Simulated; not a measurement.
# Hg2Tb2, r2SCAN: a self-consistent calculation at fixed positions

Program: an electronic-structure code (development build), plane waves with its own PAW datasets. The cell is strained, with displaced atoms. It was generated, and needn't be a real material.

## Input

Lengths are in Å, energies in eV and positions fractional. Keys for the starting density, mixing and convergence are left out.

```yaml
crystal:
  lattice:
    - [3.619632, -0.04396, -3.376371]
    - [-0.055233, 3.747403, -0.011273]
    - [3.590005, -0.066507, 3.346744]
  atoms:
    - { symbol: Hg, position: [0.005724, 0.023645, 0.061928] }
    - { symbol: Hg, position: [0.491526, 0.047584, 0.521681] }
    - { symbol: Tb, position: [0.975037, 0.484111, 0.495455], spin: 6.0 }
    - { symbol: Tb, position: [0.477555, 0.527448, 0.982927], spin: 6.0 }
kpoints:
  mp_grid: { grid: [4, 5, 4], shift: [0.0, 0.5, 0.5] }
magnetization:
  spin_polarized: true
scf:
  occupations: { method: fermi_dirac }
hamiltonian:
  pseudopotentials: { kind: paw }
  xc: r2scan
basis:
  ecutwfc: 500
```

## Result

- Free energy: -47570.8820 eV per cell, -11892.7205 eV per atom (its zero depends on the PAW datasets)
- Energy extrapolated to zero smearing: -47570.8183 eV per cell
- Valence electrons: 78
- k-points at the start of the run: 40
- Spin: collinear
- Total spin moment of the cell: about 12.6 μB

Electrons near each atom are the smooth valence density's integral over a sphere (radii in Å: Hg 1.40, Tb 1.40). The spheres may overlap, only waves up to 11 Å⁻¹ are summed, and the values aren't ionic charges. The spin moments are the program's own, from other spheres that don't overlap.

| Atom | Electrons | Spin moment, μB |
|---|---|---|
| Hg 1 | 18.87 | 0.01 |
| Hg 2 | 18.85 | 0.01 |
| Tb 3 | 16.86 | 6.04 |
| Tb 4 | 16.81 | 6.05 |

Long-wave Fourier components of the smooth valence density, as its integral over the cell times exp(-iG·r), in electrons:

| h k l | d, Å | Re | Im |
|---|---|---|---|
| 1 0 0 | 4.937 | -0.02 | -1.24 |
| 0 0 1 | 4.895 | -1.18 | -2.85 |
| 0 1 0 | 3.746 | 2.00 | -5.56 |
| 1 0 1 | 3.603 | 1.84 | -12.8 |
| 1 0 -1 | 3.361 | 1.47 | 5.33 |
| 0 1 -1 | 3.012 | 0.22 | 9.01 |
| 1 -1 0 | 3.007 | 0.14 | -0.02 |
| 1 1 0 | 2.962 | 0.53 | -2.50 |
| 0 1 1 | 2.939 | -0.66 | 1.11 |
| 1 -1 1 | 2.637 | 41.1 | 4.42 |
| 1 1 1 | 2.559 | 38.5 | -6.25 |
| 1 1 -1 | 2.510 | 40.0 | 1.84 |
| 1 -1 -1 | 2.494 | 37.6 | 12.2 |
| 2 0 0 | 2.469 | 39.0 | 6.02 |

This state isn't known to be the ground state. An open f shell has many self-consistent states, and a run often ends in a higher one.
